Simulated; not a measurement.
# SnF2N2H4, Hartree-Fock: a self-consistent calculation at fixed positions

Program: an electronic-structure code (development build), plane waves with its own PAW datasets. The cell is strained, with displaced atoms. It was generated, and needn't be a real material.

## Input

Lengths are in Å, energies in eV and positions fractional. Keys for the starting density, mixing and convergence are left out.

```yaml
crystal:
  lattice:
    - [-0.015745, 3.275358, -0.049048]
    - [5.51378, -1.663591, -0.017683]
    - [1.444158, 0.066644, -5.05431]
  atoms:
    - { symbol: Sn, position: [0.987751, 0.99209, 0.00605] }
    - { symbol: F, position: [0.881163, 0.752897, 0.753856] }
    - { symbol: F, position: [0.121686, 0.227873, 0.249016] }
    - { symbol: "N", position: [0.602415, 0.221528, 0.77005] }
    - { symbol: "N", position: [0.393082, 0.794222, 0.226603] }
    - { symbol: H, position: [0.614519, 0.218529, 0.568384] }
    - { symbol: H, position: [0.391166, 0.77666, 0.437829] }
    - { symbol: H, position: [0.699153, 0.403802, 0.775232] }
    - { symbol: H, position: [0.297345, 0.595994, 0.226908] }
kpoints:
  mp_grid: { grid: [4, 2, 3], shift: [0, 0, 0] }
magnetization:
  spin_polarized: false
scf:
  occupations: { method: gaussian, width: 0.1128 }
hamiltonian:
  pseudopotentials: { kind: paw }
  xc: hf
basis:
  ecutwfc: 420
```

## Result

The hybrid ran on the mesh above. Its free energy and density were then corrected to a 6×4×4 mesh, by adding the change that a PBE run showed between the two meshes.

- Free energy: -8383.0062 eV per cell, -931.4451 eV per atom (its zero depends on the PAW datasets)
- Valence electrons: 42
- k-points at the start of the run: 14
- Spin: not polarised

Electrons near each atom are the smooth valence density's integral over a sphere (radii in Å: Sn 1.40, F 0.96, N 1.02, H 0.66). The spheres may overlap, only waves up to 11 Å⁻¹ are summed, and the values aren't ionic charges.

| Atom | Electrons |
|---|---|
| Sn 1 | 12.27 |
| F 2 | 6.81 |
| F 3 | 6.83 |
| N 4 | 5.35 |
| N 5 | 5.32 |
| H 6 | 0.87 |
| H 7 | 0.82 |
| H 8 | 0.97 |
| H 9 | 0.82 |

Long-wave Fourier components of the smooth valence density, as its integral over the cell times exp(-iG·r), in electrons:

| h k l | d, Å | Re | Im |
|---|---|---|---|
| 0 1 0 | 5.282 | 13.2 | 0.45 |
| 0 0 1 | 5.041 | 11.1 | -0.33 |
| 0 1 1 | 4.304 | 6.87 | -0.88 |
| 0 1 -1 | 3.221 | 11.5 | 1.95 |
| 1 -1 0 | 3.143 | 9.96 | -0.71 |
| 1 0 0 | 3.112 | 9.61 | 0.49 |
| 1 0 1 | 2.791 | -5.02 | 0.28 |
| 1 -1 -1 | 2.736 | -4.91 | 0.65 |
| 0 2 1 | 2.670 | 7.71 | 0.07 |
| 0 2 0 | 2.641 | -9.22 | 0.01 |
| 1 -1 1 | 2.603 | 19.0 | -0.42 |
| 0 1 2 | 2.575 | 6.59 | -0.24 |
| 1 0 -1 | 2.526 | 18.4 | 0.82 |
| 0 0 2 | 2.521 | -9.18 | -0.48 |

This state isn't known to be the ground state.
